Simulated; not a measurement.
# K4Ag2As2, PBE: a self-consistent calculation at fixed positions

Program: an electronic-structure code (development build), plane waves with its own PAW datasets. The cell is strained, with displaced atoms. It was generated, and needn't be a real material.

## Input

Lengths are in Å, energies in eV and positions fractional. Keys for the starting density, mixing and convergence are left out.

```yaml
crystal:
  lattice:
    - [5.162019, 4.019777, -0.015002]
    - [5.164721, -4.023195, 6.8e-05]
    - [0.008972, 0.011455, -6.017776]
  atoms:
    - { symbol: K, position: [0.665624, 0.9957, 0.760215] }
    - { symbol: K, position: [0.298507, 0.030106, 0.289228] }
    - { symbol: K, position: [0.957214, 0.701584, 0.272437] }
    - { symbol: K, position: [0.031768, 0.31914, 0.778968] }
    - { symbol: Ag, position: [0.498903, 0.464464, 0.978532] }
    - { symbol: Ag, position: [0.496106, 0.506431, 0.491133] }
    - { symbol: As, position: [0.233925, 0.736837, 0.75449] }
    - { symbol: As, position: [0.793102, 0.211343, 0.247582] }
kpoints:
  mp_grid: { grid: [3, 3, 3], shift: [0.5, 0.0, 0.5] }
magnetization:
  spin_polarized: false
scf:
  occupations: { method: fermi_dirac }
  lower_state_search: "off"
hamiltonian:
  pseudopotentials: { kind: paw }
  xc: pbe
basis:
  ecutwfc: 420
```

## Result

- Free energy: -31047.4088 eV per cell, -3880.9261 eV per atom (its zero depends on the PAW datasets)
- Energy extrapolated to zero smearing: -31047.4087 eV per cell
- Valence electrons: 104
- k-points at the start of the run: 14
- Spin: not polarised

Electrons near each atom are the smooth valence density's integral over a sphere (radii in Å: K 1.40, Ag 1.40, As 1.40). The spheres may overlap, only waves up to 11 Å⁻¹ are summed, and the values aren't ionic charges.

| Atom | Electrons |
|---|---|
| K 1 | 7.84 |
| K 2 | 7.84 |
| K 3 | 7.84 |
| K 4 | 7.85 |
| Ag 5 | 18.04 |
| Ag 6 | 18.02 |
| As 7 | 14.01 |
| As 8 | 13.93 |

Long-wave Fourier components of the smooth valence density, as the integral over the cell of the density times exp(-iG·r), in electrons:

| h k l | d, Å | Re | Im |
|---|---|---|---|
| 0 1 0 | 6.348 | -22.3 | -3.66 |
| 1 0 0 | 6.343 | -20.7 | -1.11 |
| 0 0 1 | 6.018 | -0.58 | 1.46 |
| 1 1 0 | 5.163 | 43.3 | 5.54 |
| 1 0 1 | 4.376 | 16.3 | -3.13 |
| 0 1 -1 | 4.370 | 12.4 | 0.12 |
| 0 1 1 | 4.364 | -14.1 | -11.2 |
| 1 0 -1 | 4.355 | -14.8 | 6.12 |
| 1 -1 0 | 4.021 | 1.66 | 2.56 |
| 1 1 1 | 3.924 | -3.08 | 3.88 |
| 1 1 -1 | 3.913 | 3.70 | 3.42 |
| 1 -1 1 | 3.349 | -15.9 | -3.77 |
| 1 -1 -1 | 3.338 | 13.8 | 3.18 |
| 0 2 0 | 3.174 | 7.91 | -2.61 |

This state isn't known to be the ground state.
